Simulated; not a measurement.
# TeCu2Na2O6, a composed functional: a self-consistent calculation at fixed positions

Program: an electronic-structure code (development build), plane waves with its own PAW datasets. The cell is strained, with displaced atoms. It was generated, and needn't be a real material.

## Input

Lengths are in Å, energies in eV and positions fractional. Keys for the starting density, mixing and convergence are left out.

```yaml
crystal:
  lattice:
    - [2.853932, 4.33351, 0.042906]
    - [2.880801, -4.351183, 0.034095]
    - [2.329287, -0.012925, -5.486374]
  atoms:
    - { symbol: Te, position: [0.004103, 0.996792, 0.001226] }
    - { symbol: Cu, position: [0.670333, 0.34253, 0.990274] }
    - { symbol: Cu, position: [0.337685, 0.669499, 0.001731] }
    - { symbol: Na, position: [0.178038, 0.815867, 0.503872] }
    - { symbol: Na, position: [0.813997, 0.181228, 0.499673] }
    - { symbol: O, position: [0.362276, 0.027837, 0.784765] }
    - { symbol: O, position: [0.96754, 0.644823, 0.218263] }
    - { symbol: O, position: [0.643856, 0.969048, 0.210835] }
    - { symbol: O, position: [0.033091, 0.353278, 0.788748] }
    - { symbol: O, position: [0.752158, 0.762242, 0.832651] }
    - { symbol: O, position: [0.247577, 0.246322, 0.162135] }
kpoints:
  mp_grid: { grid: [4, 4, 3], shift: [0.5, 0.0, 0.0] }
magnetization:
  spin_polarized: false
scf:
  occupations: { method: cold, width: 0.1159 }
  lower_state_search: "off"
hamiltonian:
  pseudopotentials: { kind: paw }
  xc:
    exchange: { pbe: { weight: 1.0, kappa: 0.635, mu: 0.1228 } }
    correlation: pbe
total_charge: 2
basis:
  ecutwfc: 420
```

## Result

- Free energy: -26366.7070 eV per cell, -2396.9734 eV per atom (its zero depends on the PAW datasets)
- Energy extrapolated to zero smearing: -26366.7131 eV per cell
- Valence electrons: 106
- k-points at the start of the run: 24
- Spin: not polarised

Electrons near each atom are the smooth valence density's integral over a sphere (radii in Å: Te 1.40, Cu 1.40, Na 1.40, O 0.95). The spheres may overlap, only waves up to 11 Å⁻¹ are summed, and the values aren't ionic charges.

| Atom | Electrons |
|---|---|
| Te 1 | 15.02 |
| Cu 2 | 18.56 |
| Cu 3 | 18.64 |
| Na 4 | 8.34 |
| Na 5 | 8.35 |
| O 6 | 5.55 |
| O 7 | 5.57 |
| O 8 | 5.54 |
| O 9 | 5.56 |
| O 10 | 5.57 |
| O 11 | 5.57 |

Long-wave Fourier components of the smooth valence density, as its integral over the cell times exp(-iG·r), in electrons:

| h k l | d, Å | Re | Im |
|---|---|---|---|
| 0 0 1 | 5.517 | 41.8 | 1.01 |
| 0 1 0 | 4.539 | 5.59 | 0.98 |
| 1 0 0 | 4.520 | 5.44 | 0.38 |
| 1 -1 0 | 4.342 | -13.2 | -0.41 |
| 0 1 1 | 4.247 | -8.31 | 0.43 |
| 1 0 1 | 4.224 | -9.96 | -0.75 |
| 1 -1 -1 | 3.416 | 7.05 | 0.61 |
| 1 -1 1 | 3.409 | 8.12 | -0.65 |
| 0 1 -1 | 3.053 | -11.7 | 0.57 |
| 1 0 -1 | 3.049 | -10.2 | 0.47 |
| 1 1 1 | 2.850 | 26.6 | -1.49 |
| 0 1 2 | 2.794 | -5.09 | -0.77 |
| 1 0 2 | 2.786 | -8.34 | -0.61 |
| 0 0 2 | 2.759 | 30.1 | 0.96 |

This state isn't known to be the ground state.
